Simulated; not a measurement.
# Sr2F2Cl2, a composed functional: a self-consistent calculation at fixed positions

Program: an electronic-structure code (development build), plane waves with its own PAW datasets. The cell is a slab in vacuum. It was generated, and needn't be a real material.

## Input

Lengths are in Å, energies in eV and positions fractional. Keys for the starting density, mixing and convergence are left out.

```yaml
crystal:
  lattice:
    - [4.159043, 0.0, 0.0]
    - [-0.006297, 7.083093, 0.0]
    - [0.0, 0.0, 19.08953327]
  atoms:
    - { symbol: Sr, position: [0.273706, 0.212792, 0.44527019] }
    - { symbol: Sr, position: [0.746279, 0.822803, 0.55472982] }
    - { symbol: F, position: [0.223553, 0.007614, 0.55236117] }
    - { symbol: F, position: [0.740813, 0.016046, 0.45200833] }
    - { symbol: Cl, position: [0.247556, 0.651197, 0.45075453] }
    - { symbol: Cl, position: [0.769001, 0.390084, 0.55429908] }
kpoints:
  mp_grid: { grid: [4, 3, 1], shift: [0.0, 0.0, 0.0] }
magnetization:
  spin_polarized: false
scf:
  occupations: { method: fermi_dirac, width: 0.0355 }
  lower_state_search: "off"
hamiltonian:
  pseudopotentials: { kind: paw }
  xc: { exchange: { slater: 0.62, pbe: 0.38 }, correlation: pbe }
efield:
  axis: 3
  dipole_correction: true
basis:
  ecutwfc: 420
```

## Result

- Free energy: -10601.4335 eV per cell, -1766.9056 eV per atom (its zero depends on the PAW datasets)
- Energy extrapolated to zero smearing: -10601.4335 eV per cell
- Valence electrons: 48
- k-points at the start of the run: 7
- Spin: not polarised

Electrons near each atom are the smooth valence density's integral over a sphere (radii in Å: Sr 1.40, F 0.96, Cl 1.28). The spheres may overlap, only waves up to 11 Å⁻¹ are summed, and the values aren't ionic charges.

| Atom | Electrons |
|---|---|
| Sr 1 | 7.96 |
| Sr 2 | 8.00 |
| F 3 | 6.67 |
| F 4 | 6.67 |
| Cl 5 | 6.16 |
| Cl 6 | 6.15 |

Long-wave Fourier components of the smooth valence density, as its integral over the cell times exp(-iG·r), in electrons:

| h k l | d, Å | Re | Im |
|---|---|---|---|
| 0 0 1 | 19.090 | -44.7 | 0.41 |
| 0 0 2 | 9.545 | 35.8 | -0.67 |
| 0 1 0 | 7.083 | 10.4 | -0.46 |
| 0 1 1 | 6.641 | -11.8 | 0.62 |
| 0 1 -1 | 6.641 | -8.00 | 0.19 |
| 0 0 3 | 6.363 | -23.2 | 0.67 |
| 0 1 2 | 5.688 | 11.8 | -0.63 |
| 0 1 -2 | 5.688 | 4.83 | 0.16 |
| 0 0 4 | 4.772 | 9.70 | -0.41 |
| 0 1 3 | 4.734 | -10.4 | 0.50 |
| 0 1 -3 | 4.734 | -1.38 | -0.51 |
| 1 0 0 | 4.159 | 0.28 | 0.11 |
| 1 0 1 | 4.064 | -3.59 | 0.77 |
| 1 0 -1 | 4.064 | 3.06 | -0.99 |

This state isn't known to be the ground state.
